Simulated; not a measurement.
# Lu2ClP, a composed functional: a self-consistent calculation at fixed positions

Program: an electronic-structure code (development build), plane waves with its own PAW datasets. The cell is a known structure type with other elements put in, at an estimated volume, with no exact symmetry. It was generated, and needn't be a real material.

## Input

Lengths are in Å, energies in eV and positions fractional. Keys for the starting density, mixing and convergence are left out.

```yaml
crystal:
  lattice:
    - [4.02983323, 0.04925609, -0.02221007]
    - [-1.97225974, 3.58820031, 0.09176102]
    - [-2.03881422, 1.33948032, 7.15867012]
  atoms:
    - { symbol: Lu, position: [0.228676, 0.772634, 0.685712] }
    - { symbol: Lu, position: [0.771183, 0.236058, 0.307464] }
    - { symbol: Cl, position: [0.998015, 0.998608, 0.001198] }
    - { symbol: P, position: [0.504937, 0.495, 0.494989] }
kpoints:
  mp_grid: { grid: [5, 5, 3], shift: [0.5, 0.0, 0.0] }
magnetization:
  spin_polarized: false
scf:
  occupations: { method: fermi_dirac, width: 0.0882 }
  lower_state_search: "off"
hamiltonian:
  pseudopotentials: { kind: paw }
  xc:
    exchange: { pbe: { weight: 1.0, kappa: 0.691, mu: 0.2757 } }
    correlation: { pbe: { weight: 1.0, beta: 0.0475 } }
basis:
  ecutwfc: 420
```

## Result

- Free energy: -31492.4279 eV per cell, -7873.1070 eV per atom (its zero depends on the PAW datasets)
- Energy extrapolated to zero smearing: -31492.4036 eV per cell
- Valence electrons: 62
- k-points at the start of the run: 38
- Spin: not polarised

Electrons near each atom are the smooth valence density's integral over a sphere (radii in Å: Lu 1.40, Cl 1.28, P 1.39). The spheres may overlap, only waves up to 11 Å⁻¹ are summed, and the values aren't ionic charges.

| Atom | Electrons |
|---|---|
| Lu 1 | 22.85 |
| Lu 2 | 22.86 |
| Cl 3 | 6.16 |
| P 4 | 4.77 |

Long-wave Fourier components of the smooth valence density, as its integral over the cell times exp(-iG·r), in electrons:

| h k l | d, Å | Re | Im |
|---|---|---|---|
| 0 0 1 | 7.115 | -15.4 | -0.56 |
| 0 0 2 | 3.558 | -20.0 | -1.07 |
| 0 1 0 | 3.533 | 6.12 | -0.17 |
| 1 0 0 | 3.514 | 6.78 | 0.14 |
| 0 1 1 | 3.467 | -29.1 | 0.38 |
| 1 -1 -1 | 3.454 | 6.75 | 0.30 |
| 1 0 -1 | 3.361 | -28.9 | 0.68 |
| 1 -1 0 | 3.280 | -28.7 | -1.10 |
| 1 0 1 | 2.975 | 34.9 | 0.67 |
| 1 -1 -2 | 2.959 | 34.7 | -0.61 |
| 0 1 -1 | 2.929 | 34.7 | -1.39 |
| 0 1 2 | 2.819 | 21.7 | 0.13 |
| 1 0 -2 | 2.716 | 20.7 | -0.59 |
| 1 -1 1 | 2.657 | 20.3 | 0.97 |

This state isn't known to be the ground state.
